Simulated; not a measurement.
# ZrCo3B2, PBE: a self-consistent calculation at fixed positions

Program: an electronic-structure code (development build), plane waves with its own PAW datasets. The cell matches entry 1510632 of the Crystallography Open Database, at 1.015 times its volume per atom.

## Input

Lengths are in Å, energies in eV and positions fractional. Keys for the starting density, mixing and convergence are left out.

```yaml
crystal:
  lattice:
    - [2.443726, 4.232656, 0.0]
    - [-2.443726, 4.232656, 0.0]
    - [0.0, 0.0, 3.058301]
  atoms:
    - { symbol: Zr, position: [0.0, 0.0, 0.0] }
    - { symbol: Co, position: [0.5, 0.5, 0.5] }
    - { symbol: Co, position: [0.5, 0.0, 0.5] }
    - { symbol: Co, position: [0.0, 0.5, 0.5] }
    - { symbol: B, position: [0.3333, 0.3334, 0.0] }
    - { symbol: B, position: [0.6666, 0.6667, 0.0] }
kpoints:
  mp_grid: { grid: [4, 4, 6], shift: [0.0, 0.0, 0.0] }
magnetization:
  spin_polarized: false
scf:
  occupations: { method: fermi_dirac }
  lower_state_search: "off"
hamiltonian:
  pseudopotentials: { kind: paw }
  xc: pbe
basis:
  ecutwfc: 420
```

## Result

- Free energy: -19877.6104 eV per cell, -3312.9351 eV per atom (its zero depends on the PAW datasets)
- Energy extrapolated to zero smearing: -19877.5630 eV per cell
- Valence electrons: 69
- k-points at the start of the run: 28
- Spin: not polarised

Electrons near each atom are the smooth valence density's integral over a sphere (radii in Å: Zr 1.40, Co 1.39, B 1.15). The spheres may overlap, only waves up to 11 Å⁻¹ are summed, and the values aren't ionic charges.

| Atom | Electrons |
|---|---|
| Zr 1 | 9.95 |
| Co 2 | 17.51 |
| Co 3 | 17.51 |
| Co 4 | 17.51 |
| B 5 | 3.10 |
| B 6 | 3.10 |

Long-wave Fourier components of the smooth valence density, as its integral over the cell times exp(-iG·r), in electrons:

| h k l | d, Å | Re | Im |
|---|---|---|---|
| 0 1 0 | 4.233 | -8.37 | 0.00 |
| 1 0 0 | 4.233 | -8.37 | 0.00 |
| 1 1 0 | 4.233 | -8.37 | 0.00 |
| 0 0 1 | 3.058 | -29.4 | 0.00 |
| 0 1 1 | 2.479 | 14.8 | 0.00 |
| 0 1 -1 | 2.479 | 14.8 | 0.00 |
| 1 0 1 | 2.479 | 14.8 | 0.00 |
| 1 0 -1 | 2.479 | 14.8 | 0.00 |
| 1 1 1 | 2.479 | 14.8 | 0.00 |
| 1 1 -1 | 2.479 | 14.8 | 0.00 |
| 1 -1 0 | 2.444 | -4.93 | 0.00 |
| 1 2 0 | 2.444 | -4.93 | 0.00 |
| 2 1 0 | 2.444 | -4.93 | 0.00 |
| 0 2 0 | 2.116 | 32.9 | 0.00 |

This state isn't known to be the ground state.
